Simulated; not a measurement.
# O3Cu2Sr, r2SCAN +U with spin-orbit coupling: a self-consistent calculation at fixed positions

Program: an electronic-structure code (development build), plane waves with its own PAW datasets. The cell is strained, with displaced atoms. It was generated, and needn't be a real material.

## Input

Lengths are in Å, energies in eV and positions fractional. Keys for the starting density, mixing and convergence are left out.

```yaml
crystal:
  lattice:
    - [3.818398, -0.00451, -0.003622]
    - [1.915831, -5.613012, -0.004551]
    - [0.003218, -0.001655, -3.393591]
  atoms:
    - { symbol: O, position: [0.499997, 0.002533, 0.03741] }
    - { symbol: Cu, position: [0.350751, 0.348, 0.990173], spin: 1, spin_axis: [0.00095, -0.00049, -1.0] }
    - { symbol: Cu, position: [0.651969, 0.691782, 0.991113], spin: 1, spin_axis: [0.00095, -0.00049, -1.0] }
    - { symbol: O, position: [0.168072, 0.675075, 0.994344] }
    - { symbol: O, position: [0.852028, 0.331703, 0.030176] }
    - { symbol: Sr, position: [0.00072, 0.000613, 0.495388] }
kpoints:
  mp_grid: { grid: [5, 3, 5], shift: [0.0, 0.5, 0.5] }
magnetization:
  noncollinear: true
  spin_orbit: true
scf:
  occupations: { method: gaussian, width: 0.1903 }
hamiltonian:
  pseudopotentials: { kind: paw_fr }
  xc: r2scan
  hubbard:
    projectors: all-electron-ortho-atomic
    sites: [{ species: Cu, l: d, u_eff: 2.17 }]
basis:
  ecutwfc: 500
```

## Result

- Free energy: -18515.2685 eV per cell, -3085.8781 eV per atom (its zero depends on the PAW datasets)
- Energy extrapolated to zero smearing: -18515.2601 eV per cell
- Valence electrons: 66
- k-points at the start of the run: 75
- Spin: spinor wavefunctions
- Total spin moment of the cell: about (0.0, 0.0, -1.2) μB

Electrons near each atom are the smooth valence density's integral over a sphere (radii in Å: O 0.95, Cu 1.40, Sr 1.40). The spheres may overlap, only waves up to 11 Å⁻¹ are summed, and the values aren't ionic charges. The spin moments are the program's own, under a smooth weight round each atom that overlaps its neighbours', so an atom can show some of a neighbour's spin and they needn't add up to the total.

| Atom | Electrons | Spin moment (x, y, z), μB |
|---|---|---|
| O 1 | 5.82 | 0.00, 0.00, -0.12 |
| Cu 2 | 19.41 | 0.00, 0.00, -0.46 |
| Cu 3 | 19.59 | 0.00, 0.00, -0.42 |
| O 4 | 5.79 | 0.00, 0.00, -0.23 |
| O 5 | 5.73 | 0.00, 0.00, -0.20 |
| Sr 6 | 8.22 | 0.00, 0.00, 0.00 |

Eigenvalues of the Hubbard occupation matrices (spin and orbital together):

- Cu 2 3d: 0.53 0.93 0.96 0.97 0.99 1.00 1.00 1.00 1.00 1.00
- Cu 3 3d: 0.56 0.92 0.96 0.97 0.99 0.99 1.00 1.00 1.00 1.00

Long-wave Fourier components of the smooth valence density, as its integral over the cell times exp(-iG·r), in electrons:

| h k l | d, Å | Re | Im |
|---|---|---|---|
| 0 1 0 | 5.611 | -8.18 | 2.01 |
| 1 1 0 | 3.617 | -8.04 | 1.43 |
| 1 0 0 | 3.612 | -12.0 | -0.20 |
| 0 0 1 | 3.394 | 39.3 | -0.25 |
| 0 1 1 | 2.905 | -18.4 | 0.16 |
| 0 1 -1 | 2.902 | -16.6 | 3.40 |
| 0 2 0 | 2.805 | -11.2 | 3.91 |
| 1 2 0 | 2.675 | 18.0 | -6.05 |
| 1 -1 0 | 2.669 | 18.5 | 3.44 |
| 1 1 1 | 2.478 | -16.1 | 1.30 |
| 1 0 1 | 2.475 | -17.8 | -0.63 |
| 1 1 -1 | 2.472 | -14.2 | 1.44 |
| 1 0 -1 | 2.471 | -19.3 | 0.29 |
| 0 2 1 | 2.163 | -15.9 | 1.94 |

This state isn't known to be the ground state.
